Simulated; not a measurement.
# Rh3Pb3, PBE: a self-consistent calculation at fixed positions

Program: an electronic-structure code (development build), plane waves with its own PAW datasets. The cell is strained, with displaced atoms. It was generated, and needn't be a real material.

## Input

Lengths are in Å, energies in eV and positions fractional. Keys for the starting density, mixing and convergence are left out.

```yaml
crystal:
  lattice:
    - [3.121167, 5.13872, 0.001858]
    - [-2.87966, 4.999286, -0.052423]
    - [0.042332, -0.022767, 4.470768]
  atoms:
    - { symbol: Rh, position: [0.448798, 0.525246, 0.996144] }
    - { symbol: Rh, position: [0.478855, 0.942388, 0.050778] }
    - { symbol: Rh, position: [0.998681, 0.565097, 0.037406] }
    - { symbol: Pb, position: [0.252694, 0.389262, 0.541046] }
    - { symbol: Pb, position: [0.678003, 0.641166, 0.527564] }
    - { symbol: Pb, position: [0.931922, 0.023935, 0.973252] }
kpoints:
  mp_grid: { grid: [4, 4, 4], shift: [0.5, 0.0, 0.0] }
magnetization:
  spin_polarized: false
scf:
  occupations: { method: fermi_dirac }
  lower_state_search: "off"
hamiltonian:
  pseudopotentials: { kind: paw }
  xc: pbe
basis:
  ecutwfc: 420
```

## Result

- Free energy: -54926.5036 eV per cell, -9154.4173 eV per atom (its zero depends on the PAW datasets)
- Energy extrapolated to zero smearing: -54926.4285 eV per cell
- Valence electrons: 93
- k-points at the start of the run: 32
- Spin: not polarised

Electrons near each atom are the smooth valence density's integral over a sphere (radii in Å: Rh 1.40, Pb 1.40). The spheres may overlap, only waves up to 11 Å⁻¹ are summed, and the values aren't ionic charges.

| Atom | Electrons |
|---|---|
| Rh 1 | 16.31 |
| Rh 2 | 16.20 |
| Rh 3 | 16.47 |
| Pb 4 | 12.18 |
| Pb 5 | 12.15 |
| Pb 6 | 12.04 |

Long-wave Fourier components of the smooth valence density, as its integral over the cell times exp(-iG·r), in electrons:

| h k l | d, Å | Re | Im |
|---|---|---|---|
| 1 0 0 | 5.269 | -8.65 | -2.93 |
| 1 1 0 | 5.065 | -12.7 | 2.70 |
| 0 1 0 | 5.056 | -18.4 | 12.9 |
| 0 0 1 | 4.470 | 30.2 | -1.09 |
| 1 0 1 | 3.427 | 0.45 | 0.27 |
| 1 0 -1 | 3.390 | 0.67 | -2.20 |
| 0 1 -1 | 3.385 | 5.11 | 10.4 |
| 1 1 -1 | 3.369 | 9.19 | -0.95 |
| 1 1 1 | 3.334 | 6.22 | 9.93 |
| 0 1 1 | 3.314 | 10.5 | 5.46 |
| 2 1 0 | 3.003 | 8.22 | 14.9 |
| 1 -1 0 | 2.998 | 7.53 | 11.0 |
| 1 2 0 | 2.884 | 11.0 | -14.2 |
| 2 0 0 | 2.635 | 20.0 | 8.23 |

This state isn't known to be the ground state.
